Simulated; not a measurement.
# Cs2HoCl6, PBE: a self-consistent calculation at fixed positions

Program: an electronic-structure code (development build), plane waves with its own PAW datasets. The cell is a known structure type with other elements put in, then strained and with its atoms displaced. It was generated, and needn't be a real material.

## Input

Lengths are in Å, energies in eV and positions fractional. Keys for the starting density, mixing and convergence are left out.

```yaml
crystal:
  lattice:
    - [0.018542, 5.407785, 5.343399]
    - [5.320557, 0.038163, 5.323778]
    - [5.321954, 5.38956, 0.036766]
  atoms:
    - { symbol: Cs, position: [0.250376, 0.253718, 0.244845] }
    - { symbol: Cs, position: [0.741024, 0.756183, 0.754908] }
    - { symbol: Ho, position: [0.998915, 0.996301, 0.998822] }
    - { symbol: Cl, position: [0.770447, 0.225597, 0.230267] }
    - { symbol: Cl, position: [0.230556, 0.764905, 0.22903] }
    - { symbol: Cl, position: [0.237702, 0.759882, 0.763812] }
    - { symbol: Cl, position: [0.768267, 0.235517, 0.767706] }
    - { symbol: Cl, position: [0.239619, 0.234027, 0.761512] }
    - { symbol: Cl, position: [0.769, 0.775333, 0.227713] }
kpoints:
  mp_grid: { grid: [3, 3, 3], shift: [0.5, 0.0, 0.5] }
magnetization:
  spin_polarized: false
scf:
  occupations: { method: fermi_dirac }
  lower_state_search: "off"
hamiltonian:
  pseudopotentials: { kind: paw }
  xc: pbe
basis:
  ecutwfc: 420
```

## Result

- Free energy: -29151.4195 eV per cell, -3239.0466 eV per atom (its zero depends on the PAW datasets)
- Energy extrapolated to zero smearing: -29151.0460 eV per cell
- Valence electrons: 81
- k-points at the start of the run: 14
- Spin: not polarised

Electrons near each atom are the smooth valence density's integral over a sphere (radii in Å: Cs 1.40, Ho 1.40, Cl 1.28). The spheres may overlap, only waves up to 11 Å⁻¹ are summed, and the values aren't ionic charges.

| Atom | Electrons |
|---|---|
| Cs 1 | 6.68 |
| Cs 2 | 6.68 |
| Ho 3 | 19.20 |
| Cl 4 | 6.22 |
| Cl 5 | 6.21 |
| Cl 6 | 6.20 |
| Cl 7 | 6.21 |
| Cl 8 | 6.19 |
| Cl 9 | 6.24 |

Long-wave Fourier components of the smooth valence density, as its integral over the cell times exp(-iG·r), in electrons:

| h k l | d, Å | Re | Im |
|---|---|---|---|
| 1 1 1 | 6.197 | 22.7 | 0.72 |
| 1 0 0 | 6.168 | 21.7 | 0.03 |
| 0 0 1 | 6.140 | 22.7 | 0.24 |
| 0 1 0 | 6.138 | 22.4 | 0.42 |
| 1 0 1 | 5.379 | 17.3 | -0.25 |
| 1 1 0 | 5.315 | 17.3 | 1.47 |
| 0 1 1 | 5.312 | 17.2 | 0.34 |
| 2 1 1 | 3.801 | 15.5 | 1.32 |
| 1 1 2 | 3.787 | 15.5 | 0.05 |
| 1 -1 0 | 3.773 | 15.3 | 0.87 |
| 1 2 1 | 3.763 | 15.4 | 0.45 |
| 0 1 -1 | 3.761 | 15.4 | 0.89 |
| 1 0 -1 | 3.751 | 15.3 | 1.11 |
| 2 1 2 | 3.250 | 12.9 | 0.68 |

This state isn't known to be the ground state.
